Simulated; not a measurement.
# Ni4Y2, a composed functional: a self-consistent calculation at fixed positions

Program: an electronic-structure code (development build), plane waves with its own PAW datasets. The cell is strained, with displaced atoms. It was generated, and needn't be a real material.

## Input

Lengths are in Å, energies in eV and positions fractional. Keys for the starting density, mixing and convergence are left out.

```yaml
crystal:
  lattice:
    - [-0.019676, 3.488881, 3.541599]
    - [3.477596, 0.019342, 3.502581]
    - [3.501353, 3.47362, -0.004415]
  atoms:
    - { symbol: Ni, position: [0.663788, 0.606155, 0.609877], spin: 2.0 }
    - { symbol: Ni, position: [0.16241, 0.614233, 0.659557], spin: 2.0 }
    - { symbol: Ni, position: [0.636987, 0.637775, 0.130244], spin: 2.0 }
    - { symbol: Ni, position: [0.599796, 0.173209, 0.631957], spin: 2.0 }
    - { symbol: "Y", position: [0.014895, 0.004511, 0.967345] }
    - { symbol: "Y", position: [0.233998, 0.214108, 0.25556] }
kpoints:
  mp_grid: { grid: [3, 3, 3], shift: [0, 0, 0] }
magnetization:
  spin_polarized: true
scf:
  occupations: { method: fermi_dirac }
hamiltonian:
  pseudopotentials: { kind: paw }
  xc: { exchange: pbe, correlation: pbe, exx: { coeff: 0.192 } }
basis:
  ecutwfc: 420
```

## Result

The hybrid ran on the mesh above. Its free energy and density were then corrected to a 5×5×5 mesh, by adding the change that a PBE run showed between the two meshes.

- Free energy: -31054.4814 eV per cell, -5175.7469 eV per atom (its zero depends on the PAW datasets)
- Valence electrons: 94
- k-points at the start of the run: 14
- Spin: collinear, with every site's spin moment under 0.01 μB

Electrons near each atom are the smooth valence density's integral over a sphere (radii in Å: Ni 1.38, Y 1.40). The spheres may overlap, only waves up to 11 Å⁻¹ are summed, and the values aren't ionic charges.

| Atom | Electrons |
|---|---|
| Ni 1 | 18.02 |
| Ni 2 | 18.13 |
| Ni 3 | 18.01 |
| Ni 4 | 18.13 |
| Y 5 | 9.13 |
| Y 6 | 9.21 |

Long-wave Fourier components of the smooth valence density, as its integral over the cell times exp(-iG·r), in electrons:

| h k l | d, Å | Re | Im |
|---|---|---|---|
| 1 0 0 | 4.068 | -14.6 | 13.1 |
| 0 0 1 | 4.044 | -13.4 | 17.3 |
| 1 1 1 | 4.038 | -23.4 | -5.40 |
| 0 1 0 | 4.008 | -17.9 | 10.7 |
| 1 1 0 | 3.524 | 0.70 | -2.83 |
| 0 1 1 | 3.499 | 7.56 | -0.54 |
| 1 0 1 | 3.471 | 7.42 | -1.03 |
| 1 0 -1 | 2.498 | 7.04 | -1.56 |
| 2 1 1 | 2.485 | 10.2 | 8.45 |
| 1 2 1 | 2.468 | 7.99 | -0.18 |
| 1 1 2 | 2.466 | 5.58 | -5.68 |
| 1 -1 0 | 2.463 | 9.03 | -6.85 |
| 0 1 -1 | 2.461 | 7.69 | 7.53 |
| 2 1 0 | 2.134 | 23.9 | 8.78 |

This state isn't known to be the ground state.
